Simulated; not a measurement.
# Dy2Au4, r2SCAN: a self-consistent calculation at fixed positions

Program: an electronic-structure code (development build), plane waves with its own PAW datasets. The cell is disordered. It was generated, and needn't be a real material.

## Input

Lengths are in Å, energies in eV and positions fractional. Keys for the starting density, mixing and convergence are left out.

```yaml
crystal:
  lattice:
    - [4.76005, -0.236686, 1.05394]
    - [-0.57937, 6.27308, 0.662641]
    - [0.01211, -0.018782, 4.327377]
  atoms:
    - { symbol: Dy, position: [0.747977, 0.6529, 0.862394] }
    - { symbol: Dy, position: [0.292401, 0.549259, 0.464236] }
    - { symbol: Au, position: [0.83007, 0.939639, 0.305042] }
    - { symbol: Au, position: [0.387254, 0.988224, 0.720532] }
    - { symbol: Au, position: [0.036505, 0.307877, 0.05713] }
    - { symbol: Au, position: [0.501788, 0.199193, 0.159502] }
kpoints:
  mp_grid: { grid: [4, 3, 4], shift: [0.5, 0.0, 0.0] }
magnetization:
  spin_polarized: false
scf:
  occupations: { method: gaussian, width: 0.0141 }
  lower_state_search: standard
hamiltonian:
  pseudopotentials: { kind: paw }
  xc: r2scan
basis:
  ecutwfc: 500
```

## Result

- Free energy: -73880.6891 eV per cell, -12313.4482 eV per atom (its zero depends on the PAW datasets)
- Energy extrapolated to zero smearing: -73880.6867 eV per cell
- Valence electrons: 116
- k-points at the start of the run: 24
- Spin: not polarised

Electrons near each atom are the smooth valence density's integral over a sphere (radii in Å: Dy 1.40, Au 1.40). The spheres may overlap, only waves up to 11 Å⁻¹ are summed, and the values aren't ionic charges.

| Atom | Electrons |
|---|---|
| Dy 1 | 18.02 |
| Dy 2 | 17.99 |
| Au 3 | 18.17 |
| Au 4 | 18.05 |
| Au 5 | 18.23 |
| Au 6 | 18.27 |

Long-wave Fourier components of the smooth valence density, as its integral over the cell times exp(-iG·r), in electrons:

| h k l | d, Å | Re | Im |
|---|---|---|---|
| 0 1 0 | 6.240 | 5.03 | -4.52 |
| 1 0 0 | 4.715 | -9.10 | 0.70 |
| 0 0 1 | 4.187 | 9.02 | -8.65 |
| 1 -1 0 | 4.046 | 4.66 | 7.79 |
| 0 1 1 | 3.705 | -20.9 | -21.1 |
| 1 0 1 | 3.571 | 13.2 | 8.54 |
| 1 1 0 | 3.531 | -23.0 | 9.08 |
| 0 1 -1 | 3.286 | 17.1 | -12.8 |
| 0 2 0 | 3.120 | 8.03 | -8.48 |
| 1 1 1 | 3.104 | 13.1 | -34.9 |
| 1 -1 1 | 3.095 | 19.5 | -19.9 |
| 1 0 -1 | 2.821 | 3.16 | 22.0 |
| 1 -2 0 | 2.789 | -6.75 | -29.9 |
| 1 -1 -1 | 2.754 | -13.1 | -6.99 |

This state isn't known to be the ground state.
